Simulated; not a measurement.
# O6Pb2TeMg, r2SCAN: a self-consistent calculation at fixed positions

Program: an electronic-structure code (development build), plane waves with its own PAW datasets. The cell is a slab in vacuum. It was generated, and needn't be a real material.

## Input

Lengths are in Å, energies in eV and positions fractional. Keys for the starting density, mixing and convergence are left out.

```yaml
crystal:
  lattice:
    - [5.545818, 0.0, 0.0]
    - [2.594736, -4.848053, 0.0]
    - [0.0, 0.0, 13.833862]
  atoms:
    - { symbol: O, position: [0.356051, 0.916958, 0.118844] }
    - { symbol: O, position: [0.875644, 0.407806, 0.120738] }
    - { symbol: O, position: [0.126171, 0.56422, 0.285399] }
    - { symbol: O, position: [0.654578, 0.978923, 0.283712] }
    - { symbol: O, position: [0.568464, 0.621211, 0.302585] }
    - { symbol: O, position: [0.926659, 0.890409, 0.119213] }
    - { symbol: Pb, position: [0.36691, 0.386892, 0.122676] }
    - { symbol: Pb, position: [0.078873, 0.066716, 0.304964] }
    - { symbol: Te, position: [0.730015, 0.726229, 0.201758] }
    - { symbol: Mg, position: [0.017909, 0.06994, 0.052821] }
kpoints:
  mp_grid: { grid: [4, 4, 1], shift: [0.5, 0.5, 0.0] }
magnetization:
  spin_polarized: false
scf:
  occupations: { method: methfessel_paxton, width: 0.011 }
  lower_state_search: "off"
hamiltonian:
  pseudopotentials: { kind: paw }
  xc: r2scan
basis:
  ecutwfc: 500
```

## Result

- Free energy: -36166.0325 eV per cell, -3616.6032 eV per atom (its zero depends on the PAW datasets)
- Energy extrapolated to zero smearing: -36166.0325 eV per cell
- Valence electrons: 90
- k-points at the start of the run: 8
- Spin: not polarised

Electrons near each atom are the smooth valence density's integral over a sphere (radii in Å: O 0.95, Pb 1.40, Te 1.40, Mg 1.40). The spheres may overlap, only waves up to 11 Å⁻¹ are summed, and the values aren't ionic charges.

| Atom | Electrons |
|---|---|
| O 1 | 5.67 |
| O 2 | 5.79 |
| O 3 | 5.49 |
| O 4 | 5.89 |
| O 5 | 5.67 |
| O 6 | 5.84 |
| Pb 7 | 11.77 |
| Pb 8 | 11.66 |
| Te 9 | 15.40 |
| Mg 10 | 10.79 |

Long-wave Fourier components of the smooth valence density, as its integral over the cell times exp(-iG·r), in electrons:

| h k l | d, Å | Re | Im |
|---|---|---|---|
| 0 0 1 | 13.834 | 27.3 | -69.6 |
| 0 0 2 | 6.917 | -27.2 | -26.9 |
| 1 0 0 | 4.889 | 9.82 | 3.48 |
| 0 1 0 | 4.848 | 7.93 | 7.54 |
| 1 1 0 | 4.737 | -1.57 | -6.95 |
| 0 0 3 | 4.611 | -2.11 | -3.30 |
| 1 0 1 | 4.610 | 9.91 | -5.16 |
| 1 0 -1 | 4.610 | -0.80 | 4.05 |
| 0 1 1 | 4.575 | 12.4 | -6.17 |
| 0 1 -1 | 4.575 | -7.72 | 1.15 |
| 1 1 1 | 4.482 | -2.70 | 6.49 |
| 1 1 -1 | 4.482 | 6.69 | -5.46 |
| 1 0 2 | 3.993 | 5.94 | -9.10 |
| 1 0 -2 | 3.993 | 2.09 | -8.36 |

This state isn't known to be the ground state.
